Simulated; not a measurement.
# Ir2BSiZn, r2SCAN +U: a self-consistent calculation at fixed positions

Program: an electronic-structure code (development build), plane waves with its own PAW datasets. The cell is a crystal's, with a point defect. It was generated, and needn't be a real material.

## Input

Lengths are in Å, energies in eV and positions fractional. Keys for the starting density, mixing and convergence are left out.

```yaml
crystal:
  lattice:
    - [-0.008336, 3.122513, -0.008339]
    - [3.127025, -0.008336, 0.041004]
    - [1.47202, 1.574848, -6.675045]
  atoms:
    - { symbol: Ir, position: [0.355693, 0.379153, 0.247125] }
    - { symbol: Ir, position: [0.643807, 0.608505, 0.715141] }
    - { symbol: B, position: [0.778952, 0.251054, 0.497943] }
    - { symbol: Si, position: [0.268108, 0.724216, 0.5097] }
    - { symbol: Zn, position: [0.994468, 0.966261, 0.00425] }
kpoints:
  mp_grid: { grid: [6, 6, 3], shift: [0.0, 0.5, 0.0] }
magnetization:
  spin_polarized: false
scf:
  occupations: { method: fermi_dirac }
  lower_state_search: "off"
hamiltonian:
  pseudopotentials: { kind: paw }
  xc: r2scan
  hubbard:
    projectors: all-electron-ortho-atomic
    sites: [{ species: Zn, l: d, u_eff: 4.78 }]
basis:
  ecutwfc: 500
```

## Result

- Free energy: -28018.7319 eV per cell, -5603.7464 eV per atom (its zero depends on the PAW datasets)
- Energy extrapolated to zero smearing: -28018.7028 eV per cell
- Valence electrons: 53
- k-points at the start of the run: 54
- Spin: not polarised

Electrons near each atom are the smooth valence density's integral over a sphere (radii in Å: Ir 1.40, B 1.15, Si 1.40, Zn 1.40). The spheres may overlap, only waves up to 11 Å⁻¹ are summed, and the values aren't ionic charges.

| Atom | Electrons |
|---|---|
| Ir 1 | 16.19 |
| Ir 2 | 16.69 |
| B 3 | 3.31 |
| Si 4 | 5.47 |
| Zn 5 | 11.30 |

Eigenvalues of the Hubbard occupation matrices (for one spin):

- Zn 5 3d: 1.00 1.00 1.00 1.00 1.00

Long-wave Fourier components of the smooth valence density, as its integral over the cell times exp(-iG·r), in electrons:

| h k l | d, Å | Re | Im |
|---|---|---|---|
| 0 0 1 | 6.690 | 2.32 | -0.51 |
| 0 0 2 | 3.345 | -9.06 | -5.79 |
| 0 1 0 | 3.062 | -7.15 | 1.02 |
| 1 0 1 | 3.044 | -5.96 | -1.96 |
| 1 0 0 | 3.037 | -3.79 | 0.52 |
| 0 1 1 | 3.027 | -3.01 | -0.06 |
| 0 1 -1 | 2.592 | 20.2 | 1.25 |
| 1 0 2 | 2.564 | 20.2 | 3.32 |
| 1 0 -1 | 2.552 | 21.5 | -1.56 |
| 0 1 2 | 2.529 | 21.3 | 4.73 |
| 0 0 3 | 2.230 | 10.4 | 1.06 |
| 1 -1 0 | 2.215 | 19.2 | -1.50 |
| 1 1 1 | 2.204 | 19.0 | 3.77 |
| 1 -1 1 | 2.117 | 8.29 | -1.44 |

This state isn't known to be the ground state.
